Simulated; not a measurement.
# Er4Te4Cu4S4, r2SCAN: a self-consistent calculation at fixed positions

Program: an electronic-structure code (development build), plane waves with its own PAW datasets. The cell is a known structure type with other elements put in, then strained and with its atoms displaced. It was generated, and needn't be a real material.

## Input

Lengths are in Å, energies in eV and positions fractional. Keys for the starting density, mixing and convergence are left out.

```yaml
crystal:
  lattice:
    - [6.36112, -0.005225, 0.000661]
    - [-0.00625, 7.613168, 0.002355]
    - [-0.64225, 0.002782, 7.282154]
  atoms:
    - { symbol: Er, position: [0.368109, 0.039231, 0.221882] }
    - { symbol: Er, position: [0.645999, 0.561507, 0.30965] }
    - { symbol: Er, position: [0.656161, 0.978099, 0.784358] }
    - { symbol: Er, position: [0.366191, 0.488361, 0.72808] }
    - { symbol: Te, position: [0.114646, 0.401323, 0.264778] }
    - { symbol: Te, position: [0.858786, 0.927231, 0.238252] }
    - { symbol: Te, position: [0.851018, 0.583337, 0.735235] }
    - { symbol: Te, position: [0.102988, 0.111431, 0.771993] }
    - { symbol: Cu, position: [0.052539, 0.630623, 0.060761] }
    - { symbol: Cu, position: [0.97158, 0.115998, 0.47398] }
    - { symbol: Cu, position: [0.92719, 0.310402, 0.964072] }
    - { symbol: Cu, position: [0.04782, 0.832812, 0.546532] }
    - { symbol: S, position: [0.611426, 0.247422, 0.995986] }
    - { symbol: S, position: [0.414141, 0.770924, 0.468238] }
    - { symbol: S, position: [0.383403, 0.734809, 0.994057] }
    - { symbol: S, position: [0.555235, 0.249687, 0.511832] }
kpoints:
  mp_grid: { grid: [3, 3, 3], shift: [0.5, 0.0, 0.0] }
magnetization:
  spin_polarized: false
scf:
  occupations: { method: fermi_dirac }
  lower_state_search: standard
hamiltonian:
  pseudopotentials: { kind: paw }
  xc: r2scan
basis:
  ecutwfc: 500
```

## Result

- Free energy: -106531.4878 eV per cell, -6658.2180 eV per atom (its zero depends on the PAW datasets)
- Valence electrons: 252
- Spin: not polarised

Electrons near each atom are the smooth valence density's integral over a sphere (radii in Å: Er 1.40, Te 1.40, Cu 1.40, S 1.32). The spheres may overlap, only waves up to 11 Å⁻¹ are summed, and the values aren't ionic charges.

| Atom | Electrons |
|---|---|
| Er 1 | 19.89 |
| Er 2 | 19.91 |
| Er 3 | 19.91 |
| Er 4 | 19.87 |
| Te 5 | 14.30 |
| Te 6 | 14.31 |
| Te 7 | 14.25 |
| Te 8 | 14.39 |
| Cu 9 | 18.72 |
| Cu 10 | 18.98 |
| Cu 11 | 19.01 |
| Cu 12 | 18.59 |
| S 13 | 5.55 |
| S 14 | 5.46 |
| S 15 | 5.40 |
| S 16 | 5.35 |

Long-wave Fourier components of the smooth valence density, as its integral over the cell times exp(-iG·r), in electrons:

| h k l | d, Å | Re | Im |
|---|---|---|---|
| 0 1 0 | 7.613 | 4.24 | -0.14 |
| 0 0 1 | 7.282 | -2.57 | 0.21 |
| 1 0 0 | 6.337 | 40.1 | 6.24 |
| 0 1 1 | 5.264 | -14.4 | -11.4 |
| 0 1 -1 | 5.261 | -23.0 | -8.65 |
| 1 0 -1 | 5.003 | 5.40 | 1.41 |
| 1 -1 0 | 4.874 | 8.84 | 9.21 |
| 1 1 0 | 4.867 | 0.68 | -1.56 |
| 1 0 1 | 4.585 | -3.78 | 1.71 |
| 1 -1 -1 | 4.184 | -27.2 | 5.85 |
| 1 1 -1 | 4.178 | -14.8 | -13.2 |
| 1 -1 1 | 3.929 | -66.1 | 13.3 |
| 1 1 1 | 3.926 | -50.4 | 14.5 |
| 0 2 0 | 3.807 | 43.0 | -20.7 |

This state isn't known to be the ground state.
